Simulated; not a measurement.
# K2Sm2S4, PBE: a self-consistent calculation at fixed positions

Program: an electronic-structure code (development build), plane waves with its own PAW datasets. The cell is strained, with displaced atoms. It was generated, and needn't be a real material.

## Input

Lengths are in Å, energies in eV and positions fractional. Keys for the starting density, mixing and convergence are left out.

```yaml
crystal:
  lattice:
    - [6.460832, 3.538156, -0.268525]
    - [-2.170323, 3.567102, -0.00588]
    - [-0.224346, -2.519625, 7.547165]
  atoms:
    - { symbol: K, position: [0.994128, 0.977108, 0.977283] }
    - { symbol: K, position: [0.539145, 0.531986, 0.005793] }
    - { symbol: Sm, position: [0.26766, 0.740152, 0.514639] }
    - { symbol: Sm, position: [0.767735, 0.300842, 0.490127] }
    - { symbol: S, position: [0.158248, 0.359326, 0.73017] }
    - { symbol: S, position: [0.579585, 0.806779, 0.657491] }
    - { symbol: S, position: [0.394879, 0.184502, 0.303987] }
    - { symbol: S, position: [0.903961, 0.630713, 0.28861] }
kpoints:
  mp_grid: { grid: [3, 5, 3], shift: [0.5, 0.0, 0.0] }
magnetization:
  spin_polarized: false
scf:
  occupations: { method: fermi_dirac }
  lower_state_search: "off"
hamiltonian:
  pseudopotentials: { kind: paw }
  xc: pbe
basis:
  ecutwfc: 420
```

## Result

- Free energy: -23176.8402 eV per cell, -2897.1050 eV per atom (its zero depends on the PAW datasets)
- Energy extrapolated to zero smearing: -23176.0489 eV per cell
- Valence electrons: 74
- k-points at the start of the run: 23
- Spin: not polarised

Electrons near each atom are the smooth valence density's integral over a sphere (radii in Å: K 1.40, Sm 1.40, S 1.32). The spheres may overlap, only waves up to 11 Å⁻¹ are summed, and the values aren't ionic charges.

| Atom | Electrons |
|---|---|
| K 1 | 7.83 |
| K 2 | 7.84 |
| Sm 3 | 13.81 |
| Sm 4 | 13.63 |
| S 5 | 5.29 |
| S 6 | 5.50 |
| S 7 | 5.29 |
| S 8 | 5.34 |

Long-wave Fourier components of the smooth valence density, as its integral over the cell times exp(-iG·r), in electrons:

| h k l | d, Å | Re | Im |
|---|---|---|---|
| 0 0 1 | 7.484 | -19.1 | 0.75 |
| 1 0 0 | 7.165 | -1.36 | -0.09 |
| 1 0 -1 | 5.901 | -1.56 | 1.70 |
| 1 0 1 | 4.665 | 5.99 | 1.32 |
| 0 1 -1 | 4.024 | 6.18 | -0.58 |
| 0 1 0 | 4.013 | -6.34 | 2.59 |
| 0 0 2 | 3.742 | 21.0 | 0.35 |
| 1 0 -2 | 3.684 | 0.73 | -0.57 |
| 1 -1 0 | 3.670 | -6.30 | -1.30 |
| 2 0 0 | 3.582 | -5.99 | 2.63 |
| 2 0 -1 | 3.568 | 17.1 | -5.16 |
| 1 1 -1 | 3.536 | -7.71 | 2.14 |
| 1 -1 1 | 3.481 | 17.5 | 0.56 |
| 1 1 0 | 3.353 | 17.2 | -5.43 |

This state isn't known to be the ground state.
